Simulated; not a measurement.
# Ga4Y4Sn4, a composed functional: a self-consistent calculation at fixed positions

Program: an electronic-structure code (development build), plane waves with its own PAW datasets. The cell is a known structure type with other elements put in, then strained and with its atoms displaced. It was generated, and needn't be a real material.

## Input

Lengths are in Å, energies in eV and positions fractional. Keys for the starting density, mixing and convergence are left out.

```yaml
crystal:
  lattice:
    - [4.445153, 0.056463, 0.016177]
    - [-2.173679, 3.76461, -0.041924]
    - [0.06633, -0.160191, 18.04692]
  atoms:
    - { symbol: Ga, position: [0.301426, 0.670842, 0.152618] }
    - { symbol: Ga, position: [0.681703, 0.351066, 0.66148] }
    - { symbol: Ga, position: [0.301639, 0.647684, 0.340796] }
    - { symbol: Ga, position: [0.635958, 0.310394, 0.841984] }
    - { symbol: "Y", position: [0.955582, 0.979223, 0.996424] }
    - { symbol: "Y", position: [0.013203, 0.977607, 0.5002] }
    - { symbol: Sn, position: [0.361079, 0.709896, 0.620071] }
    - { symbol: Sn, position: [0.624878, 0.267511, 0.116391] }
    - { symbol: Sn, position: [0.362865, 0.707513, 0.882813] }
    - { symbol: Sn, position: [0.696932, 0.382197, 0.387291] }
    - { symbol: "Y", position: [0.041497, 0.996561, 0.249276] }
    - { symbol: "Y", position: [0.0295, 0.070324, 0.758153] }
kpoints:
  mp_grid: { grid: [5, 5, 1], shift: [0.5, 0.0, 0.5] }
magnetization:
  spin_polarized: false
scf:
  occupations: { method: fermi_dirac }
  lower_state_search: "off"
hamiltonian:
  pseudopotentials: { kind: paw }
  xc: { exchange: r2scan, correlation: pbe }
basis:
  ecutwfc: 500
```

## Result

- Free energy: -54753.7206 eV per cell, -4562.8101 eV per atom (its zero depends on the PAW datasets)
- Energy extrapolated to zero smearing: -54753.6441 eV per cell
- Valence electrons: 152
- k-points at the start of the run: 13
- Spin: not polarised

Electrons near each atom are the smooth valence density's integral over a sphere (radii in Å: Ga 1.40, Y 1.40, Sn 1.40). The spheres may overlap, only waves up to 11 Å⁻¹ are summed, and the values aren't ionic charges.

| Atom | Electrons |
|---|---|
| Ga 1 | 12.25 |
| Ga 2 | 12.16 |
| Ga 3 | 12.18 |
| Ga 4 | 12.29 |
| Y 5 | 8.72 |
| Y 6 | 8.70 |
| Sn 7 | 12.38 |
| Sn 8 | 12.44 |
| Sn 9 | 12.47 |
| Sn 10 | 12.42 |
| Y 11 | 8.82 |
| Y 12 | 8.85 |

Long-wave Fourier components of the smooth valence density, as its integral over the cell times exp(-iG·r), in electrons:

| h k l | d, Å | Re | Im |
|---|---|---|---|
| 0 0 1 | 18.044 | 1.24 | 1.10 |
| 0 0 2 | 9.022 | -14.3 | 1.09 |
| 0 0 3 | 6.015 | -1.30 | -2.01 |
| 0 0 4 | 4.511 | -41.3 | 0.28 |
| 1 0 0 | 3.878 | -14.7 | -2.88 |
| 1 0 -1 | 3.793 | 6.07 | 4.78 |
| 1 -1 0 | 3.792 | -18.2 | -3.36 |
| 0 1 0 | 3.792 | -8.84 | 1.11 |
| 1 0 1 | 3.789 | -14.6 | -6.16 |
| 0 1 -1 | 3.724 | -2.10 | -4.79 |
| 1 -1 1 | 3.722 | 1.27 | 5.01 |
| 1 -1 -1 | 3.699 | -5.03 | 1.62 |
| 0 1 1 | 3.697 | 15.1 | -0.10 |
| 0 0 5 | 3.609 | -1.32 | -1.05 |

This state isn't known to be the ground state.
